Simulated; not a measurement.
# Si6Ag4Li6, r2SCAN: a self-consistent calculation at fixed positions

Program: an electronic-structure code (development build), plane waves with its own PAW datasets. The cell is strained, with displaced atoms. It was generated, and needn't be a real material.

## Input

Lengths are in Å, energies in eV and positions fractional. Keys for the starting density, mixing and convergence are left out.

```yaml
crystal:
  lattice:
    - [5.92665, -0.000212, -0.004226]
    - [-0.000212, 5.919023, -0.001423]
    - [-0.004303, -0.001448, 6.026212]
  atoms:
    - { symbol: Si, position: [0.249904, 0.287614, 0.27515] }
    - { symbol: Si, position: [0.257103, 0.240294, 0.685692] }
    - { symbol: Si, position: [0.730966, 0.735228, 0.779272] }
    - { symbol: Si, position: [0.744111, 0.751542, 0.250177] }
    - { symbol: Ag, position: [0.977151, 0.002051, 0.040732] }
    - { symbol: Ag, position: [0.512241, 0.024122, 0.516515] }
    - { symbol: Ag, position: [0.455219, 0.475956, 0.028523] }
    - { symbol: Ag, position: [0.951632, 0.555245, 0.526473] }
    - { symbol: Li, position: [0.979234, 0.952571, 0.509535] }
    - { symbol: Li, position: [0.512155, 0.973759, 0.008573] }
    - { symbol: Li, position: [0.492446, 0.481645, 0.473388] }
    - { symbol: Li, position: [0.976762, 0.553803, 0.972147] }
    - { symbol: Si, position: [0.249091, 0.726546, 0.245132] }
    - { symbol: Si, position: [0.774286, 0.250045, 0.763211] }
    - { symbol: Li, position: [0.779479, 0.230476, 0.280731] }
    - { symbol: Li, position: [0.263488, 0.747303, 0.759138] }
kpoints:
  mp_grid: { grid: [3, 3, 3], shift: [0.5, 0.5, 0.5] }
magnetization:
  spin_polarized: false
scf:
  occupations: { method: fermi_dirac, width: 0.0529 }
  lower_state_search: "off"
hamiltonian:
  pseudopotentials: { kind: paw }
  xc: r2scan
basis:
  ecutwfc: 500
```

## Result

- Free energy: -35476.4800 eV per cell, -2217.2800 eV per atom (its zero depends on the PAW datasets)
- Energy extrapolated to zero smearing: -35476.4516 eV per cell
- Valence electrons: 118
- k-points at the start of the run: 14
- Spin: not polarised

Electrons near each atom are the smooth valence density's integral over a sphere (radii in Å: Si 1.40, Ag 1.40, Li 1.40). The spheres may overlap, only waves up to 11 Å⁻¹ are summed, and the values aren't ionic charges.

| Atom | Electrons |
|---|---|
| Si 1 | 3.67 |
| Si 2 | 3.54 |
| Si 3 | 3.62 |
| Si 4 | 3.62 |
| Ag 5 | 18.42 |
| Ag 6 | 18.51 |
| Ag 7 | 18.54 |
| Ag 8 | 18.61 |
| Li 9 | 3.31 |
| Li 10 | 3.13 |
| Li 11 | 3.43 |
| Li 12 | 3.37 |
| Si 13 | 3.53 |
| Si 14 | 3.38 |
| Li 15 | 3.17 |
| Li 16 | 2.99 |

Long-wave Fourier components of the smooth valence density, as its integral over the cell times exp(-iG·r), in electrons:

| h k l | d, Å | Re | Im |
|---|---|---|---|
| 0 0 1 | 6.026 | -1.60 | -2.96 |
| 1 0 0 | 5.927 | -0.12 | 4.78 |
| 0 1 0 | 5.919 | 0.13 | 2.24 |
| 1 0 -1 | 4.229 | 1.90 | -6.37 |
| 0 1 -1 | 4.224 | 0.76 | -0.98 |
| 1 0 1 | 4.223 | -0.18 | -6.17 |
| 0 1 1 | 4.222 | -2.41 | -4.15 |
| 1 -1 0 | 4.188 | 3.00 | -5.06 |
| 1 1 0 | 4.188 | -0.96 | 13.7 |
| 1 1 -1 | 3.441 | 43.0 | 12.4 |
| 1 -1 -1 | 3.440 | 39.4 | 22.9 |
| 1 -1 1 | 3.438 | 46.4 | 3.33 |
| 1 1 1 | 3.437 | 47.2 | -7.11 |
| 0 0 2 | 3.013 | 44.8 | -15.6 |

This state isn't known to be the ground state.
